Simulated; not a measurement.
# CdSnNa2S4, r2SCAN: a self-consistent calculation at fixed positions

Program: an electronic-structure code (development build), plane waves with its own PAW datasets. The cell is strained, with displaced atoms. It was generated, and needn't be a real material.

## Input

Lengths are in Å, energies in eV and positions fractional. Keys for the starting density, mixing and convergence are left out.

```yaml
crystal:
  lattice:
    - [4.7714, 4.845365, 0.000436]
    - [4.770694, -4.84467, -0.005354]
    - [4.780823, -0.002526, -4.812157]
  atoms:
    - { symbol: Cd, position: [0.01251, 0.001959, 0.492679] }
    - { symbol: Sn, position: [0.24316, 0.746766, 0.013146] }
    - { symbol: Na, position: [0.780008, 0.194913, 0.003168] }
    - { symbol: Na, position: [0.548846, 0.484018, 0.478334] }
    - { symbol: S, position: [0.642939, 0.867137, 0.966743] }
    - { symbol: S, position: [0.12673, 0.35233, 0.030796] }
    - { symbol: S, position: [0.357136, 0.092911, 0.561042] }
    - { symbol: S, position: [0.912629, 0.682049, 0.412732] }
kpoints:
  mp_grid: { grid: [3, 3, 4], shift: [0.5, 0.0, 0.0] }
magnetization:
  spin_polarized: false
scf:
  occupations: { method: fermi_dirac }
  lower_state_search: "off"
hamiltonian:
  pseudopotentials: { kind: paw }
  xc: r2scan
basis:
  ecutwfc: 500
```

## Result

- Free energy: -20913.8962 eV per cell, -2614.2370 eV per atom (its zero depends on the PAW datasets)
- Energy extrapolated to zero smearing: -20913.8962 eV per cell
- Valence electrons: 76
- k-points at the start of the run: 19
- Spin: not polarised

Electrons near each atom are the smooth valence density's integral over a sphere (radii in Å: Cd 1.40, Sn 1.40, Na 1.40, S 1.32). The spheres may overlap, only waves up to 11 Å⁻¹ are summed, and the values aren't ionic charges.

| Atom | Electrons |
|---|---|
| Cd 1 | 18.66 |
| Sn 2 | 12.17 |
| Na 3 | 8.24 |
| Na 4 | 8.34 |
| S 5 | 5.28 |
| S 6 | 5.24 |
| S 7 | 5.29 |
| S 8 | 5.39 |

Long-wave Fourier components of the smooth valence density, as the integral over the cell of the density times exp(-iG·r), in electrons:

| h k l | d, Å | Re | Im |
|---|---|---|---|
| 0 1 1 | 5.559 | -6.34 | 7.40 |
| 1 0 1 | 5.555 | -7.41 | -7.34 |
| 1 0 0 | 5.550 | 13.2 | -3.50 |
| 0 1 0 | 5.545 | 14.4 | 4.35 |
| 1 -1 0 | 4.845 | 7.90 | -0.52 |
| 0 0 1 | 4.810 | -5.14 | -3.45 |
| 1 1 1 | 4.771 | -6.08 | 1.25 |
| 1 -1 -1 | 3.415 | -33.8 | 20.1 |
| 1 -1 1 | 3.411 | -35.5 | 18.1 |
| 2 0 1 | 3.400 | -36.9 | -5.31 |
| 0 2 1 | 3.399 | -36.2 | 6.12 |
| 1 1 2 | 3.392 | 25.3 | -0.05 |
| 1 1 0 | 3.383 | 24.7 | -0.51 |
| 1 -2 -1 | 2.917 | -13.4 | -0.20 |

This state isn't known to be the ground state.
